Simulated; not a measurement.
# Sb2Cs2S4, r2SCAN: a self-consistent calculation at fixed positions

Program: an electronic-structure code (development build), plane waves with its own PAW datasets. The cell is a known structure type with other elements put in, at an estimated volume. It was generated, and needn't be a real material.

## Input

Lengths are in Å, energies in eV and positions fractional. Keys for the starting density, mixing and convergence are left out.

```yaml
crystal:
  lattice:
    - [3.868177, 6.362079, 0.0]
    - [3.868177, -6.362079, 0.0]
    - [2.403051, 0.0, -5.661225]
  atoms:
    - { symbol: Sb, position: [0.9967, 0.0033, 0.75] }
    - { symbol: Sb, position: [0.0033, 0.9967, 0.25] }
    - { symbol: Cs, position: [0.3547, 0.6453, 0.75] }
    - { symbol: Cs, position: [0.6453, 0.3547, 0.25] }
    - { symbol: S, position: [0.28, 0.08, 0.908] }
    - { symbol: S, position: [0.92, 0.72, 0.592] }
    - { symbol: S, position: [0.72, 0.92, 0.092] }
    - { symbol: S, position: [0.08, 0.28, 0.408] }
kpoints:
  mp_grid: { grid: [3, 3, 3], shift: [0.0, 0.0, 0.5] }
magnetization:
  spin_polarized: false
scf:
  occupations: { method: fermi_dirac }
  lower_state_search: "off"
hamiltonian:
  pseudopotentials: { kind: paw }
  xc: r2scan
basis:
  ecutwfc: 500
```

## Result

- Free energy: -27994.8075 eV per cell, -3499.3509 eV per atom (its zero depends on the PAW datasets)
- Energy extrapolated to zero smearing: -27994.7990 eV per cell
- Valence electrons: 72
- k-points at the start of the run: 10
- Spin: not polarised

Electrons near each atom are the smooth valence density's integral over a sphere (radii in Å: Sb 1.40, Cs 1.40, S 1.32). The spheres may overlap, only waves up to 11 Å⁻¹ are summed, and the values aren't ionic charges.

| Atom | Electrons |
|---|---|
| Sb 1 | 13.45 |
| Sb 2 | 13.45 |
| Cs 3 | 6.68 |
| Cs 4 | 6.68 |
| S 5 | 5.49 |
| S 6 | 5.49 |
| S 7 | 5.49 |
| S 8 | 5.49 |

Long-wave Fourier components of the smooth valence density, as the integral over the cell of the density times exp(-iG·r), in electrons:

| h k l | d, Å | Re | Im |
|---|---|---|---|
| 1 -1 0 | 6.362 | 28.6 | 0.00 |
| 0 1 0 | 6.214 | 24.4 | 0.00 |
| 1 0 0 | 6.214 | 24.4 | 0.00 |
| 0 1 1 | 5.149 | -2.96 | 0.00 |
| 1 0 1 | 5.149 | 2.96 | 0.00 |
| 1 -1 1 | 4.229 | -1.92 | 0.00 |
| 1 -1 -1 | 4.229 | 1.92 | 0.00 |
| 1 -2 0 | 3.644 | 26.0 | 0.00 |
| 2 -1 0 | 3.644 | 26.0 | 0.00 |
| 0 1 -1 | 3.616 | 14.2 | 0.00 |
| 1 0 -1 | 3.616 | -14.2 | 0.00 |
| 1 1 0 | 3.561 | 19.3 | 0.00 |
| 1 -2 -1 | 3.388 | 4.69 | 0.00 |
| 2 -1 1 | 3.388 | -4.69 | 0.00 |

This state isn't known to be the ground state.
